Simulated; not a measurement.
# Cu2Yb2As4, PBE: a self-consistent calculation at fixed positions

Program: an electronic-structure code (development build), plane waves with its own PAW datasets. The cell matches entry 1536173 of the Crystallography Open Database, at 1.045 times its volume per atom.

## Input

Lengths are in Å, energies in eV and positions fractional. Keys for the starting density, mixing and convergence are left out.

```yaml
crystal:
  lattice:
    - [3.898844, 0.0, 0.0]
    - [0.0, 3.898844, 0.0]
    - [0.0, 0.0, 9.887153]
  atoms:
    - { symbol: Cu, position: [0.75, 0.25, 0.5] }
    - { symbol: Cu, position: [0.25, 0.75, 0.5] }
    - { symbol: Yb, position: [0.25, 0.25, 0.23624] }
    - { symbol: Yb, position: [0.75, 0.75, 0.76376] }
    - { symbol: As, position: [0.75, 0.25, 0.0] }
    - { symbol: As, position: [0.25, 0.75, 0.0] }
    - { symbol: As, position: [0.75, 0.75, 0.33484] }
    - { symbol: As, position: [0.25, 0.25, 0.66516] }
kpoints:
  mp_grid: { grid: [5, 5, 2], shift: [0.0, 0.0, 0.0] }
magnetization:
  spin_polarized: false
scf:
  occupations: { method: fermi_dirac }
  lower_state_search: "off"
hamiltonian:
  pseudopotentials: { kind: paw }
  xc: pbe
basis:
  ecutwfc: 420
```

## Result

- Free energy: -60270.2547 eV per cell, -7533.7818 eV per atom (its zero depends on the PAW datasets)
- Energy extrapolated to zero smearing: -60270.1077 eV per cell
- Valence electrons: 146
- k-points at the start of the run: 12
- Spin: not polarised

Electrons near each atom are the smooth valence density's integral over a sphere (radii in Å: Cu 1.40, Yb 1.40, As 1.40). The spheres may overlap, only waves up to 11 Å⁻¹ are summed, and the values aren't ionic charges.

| Atom | Electrons |
|---|---|
| Cu 1 | 18.61 |
| Cu 2 | 18.61 |
| Yb 3 | 22.05 |
| Yb 4 | 22.05 |
| As 5 | 14.01 |
| As 6 | 14.01 |
| As 7 | 14.25 |
| As 8 | 14.25 |

Long-wave Fourier components of the smooth valence density, as its integral over the cell times exp(-iG·r), in electrons:

| h k l | d, Å | Re | Im |
|---|---|---|---|
| 0 0 1 | 9.887 | -18.9 | 0.00 |
| 0 0 2 | 4.944 | 6.99 | 0.00 |
| 0 1 1 | 3.627 | -16.7 | 0.00 |
| 0 1 -1 | 3.627 | 16.7 | 0.00 |
| 1 0 1 | 3.627 | -16.7 | 0.00 |
| 1 0 -1 | 3.627 | 16.7 | 0.00 |
| 0 0 3 | 3.296 | 3.29 | 0.00 |
| 0 1 2 | 3.061 | -23.6 | 0.00 |
| 0 1 -2 | 3.061 | 23.6 | 0.00 |
| 1 0 2 | 3.061 | -23.6 | 0.00 |
| 1 0 -2 | 3.061 | 23.6 | 0.00 |
| 1 1 0 | 2.757 | -3.09 | 0.00 |
| 1 -1 0 | 2.757 | 3.09 | 0.00 |
| 1 1 1 | 2.656 | -2.21 | 0.00 |

This state isn't known to be the ground state.
